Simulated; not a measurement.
# Sb4Yb2Ce4, PBE +U: a self-consistent calculation at fixed positions

Program: an electronic-structure code (development build), plane waves with its own PAW datasets. The cell is a known structure type with other elements put in, at an estimated volume. It was generated, and needn't be a real material.

## Input

Lengths are in Å, energies in eV and positions fractional. Keys for the starting density, mixing and convergence are left out.

```yaml
crystal:
  lattice:
    - [5.02436207, 0.0, 0.0]
    - [-2.51218103, 4.35122743, 0.0]
    - [0.0, 0.0, 16.29406044]
  atoms:
    - { symbol: Sb, position: [0.6667, 0.3333, 0.122645] }
    - { symbol: Sb, position: [0.6667, 0.3333, 0.622645] }
    - { symbol: Sb, position: [0.3333, 0.6667, 0.377355] }
    - { symbol: Sb, position: [0.3333, 0.6667, 0.877355] }
    - { symbol: Yb, position: [0.0, 0.0, 0.0] }
    - { symbol: Yb, position: [0.0, 0.0, 0.5] }
    - { symbol: Ce, position: [0.6667, 0.3333, 0.31585] }
    - { symbol: Ce, position: [0.6667, 0.3333, 0.81585] }
    - { symbol: Ce, position: [0.3333, 0.6667, 0.18415] }
    - { symbol: Ce, position: [0.3333, 0.6667, 0.68415] }
kpoints:
  mp_grid: { grid: [4, 4, 2], shift: [0.0, 0.0, 0.5] }
magnetization:
  spin_polarized: true
scf:
  occupations: { method: fermi_dirac }
hamiltonian:
  pseudopotentials: { kind: paw }
  xc: pbe
  hubbard:
    projectors: all-electron-ortho-atomic
    sites:
      - { species: Ce, l: f, u_eff: 7.18 }
      - { species: Yb, l: f, u_eff: 2.28 }
basis:
  ecutwfc: 420
```

## Result

- Free energy: -79833.7517 eV per cell, -7983.3752 eV per atom (its zero depends on the PAW datasets)
- Energy extrapolated to zero smearing: -79833.6269 eV per cell
- Valence electrons: 156
- k-points at the start of the run: 10
- Spin: collinear
- Total spin moment of the cell: about 6.8 μB

Electrons near each atom are the smooth valence density's integral over a sphere (radii in Å: Sb 1.40, Yb 1.40, Ce 1.40). The spheres may overlap, only waves up to 11 Å⁻¹ are summed, and the values aren't ionic charges. The spin moments are the program's own, from other spheres that don't overlap.

| Atom | Electrons | Spin moment, μB |
|---|---|---|
| Sb 1 | 13.29 | -0.02 |
| Sb 2 | 13.29 | -0.02 |
| Sb 3 | 13.29 | -0.02 |
| Sb 4 | 13.29 | -0.02 |
| Yb 5 | 21.94 | 0.03 |
| Yb 6 | 21.94 | 0.03 |
| Ce 7 | 9.39 | 1.26 |
| Ce 8 | 9.39 | 1.26 |
| Ce 9 | 9.39 | 1.26 |
| Ce 10 | 9.39 | 1.26 |

Long-wave Fourier components of the smooth valence density, as its integral over the cell times exp(-iG·r), in electrons:

| h k l | d, Å | Re | Im |
|---|---|---|---|
| 0 0 2 | 8.147 | 18.5 | 0.00 |
| 0 1 0 | 4.351 | 1.54 | 0.00 |
| 1 0 0 | 4.351 | 1.54 | 0.00 |
| 1 -1 0 | 4.351 | 1.47 | 0.00 |
| 0 0 4 | 4.074 | -8.37 | 0.00 |
| 0 1 2 | 3.838 | 24.5 | 0.00 |
| 0 1 -2 | 3.838 | 65.9 | 0.00 |
| 1 0 2 | 3.838 | 65.9 | 0.00 |
| 1 0 -2 | 3.838 | 24.5 | 0.00 |
| 1 -1 2 | 3.838 | 24.5 | 0.00 |
| 1 -1 -2 | 3.838 | 66.0 | 0.00 |
| 0 1 4 | 2.974 | 33.9 | 0.00 |
| 0 1 -4 | 2.974 | 68.5 | 0.00 |
| 1 0 4 | 2.974 | 68.5 | 0.00 |

This state isn't known to be the ground state. An open f shell has many self-consistent states, and a run often ends in a higher one.
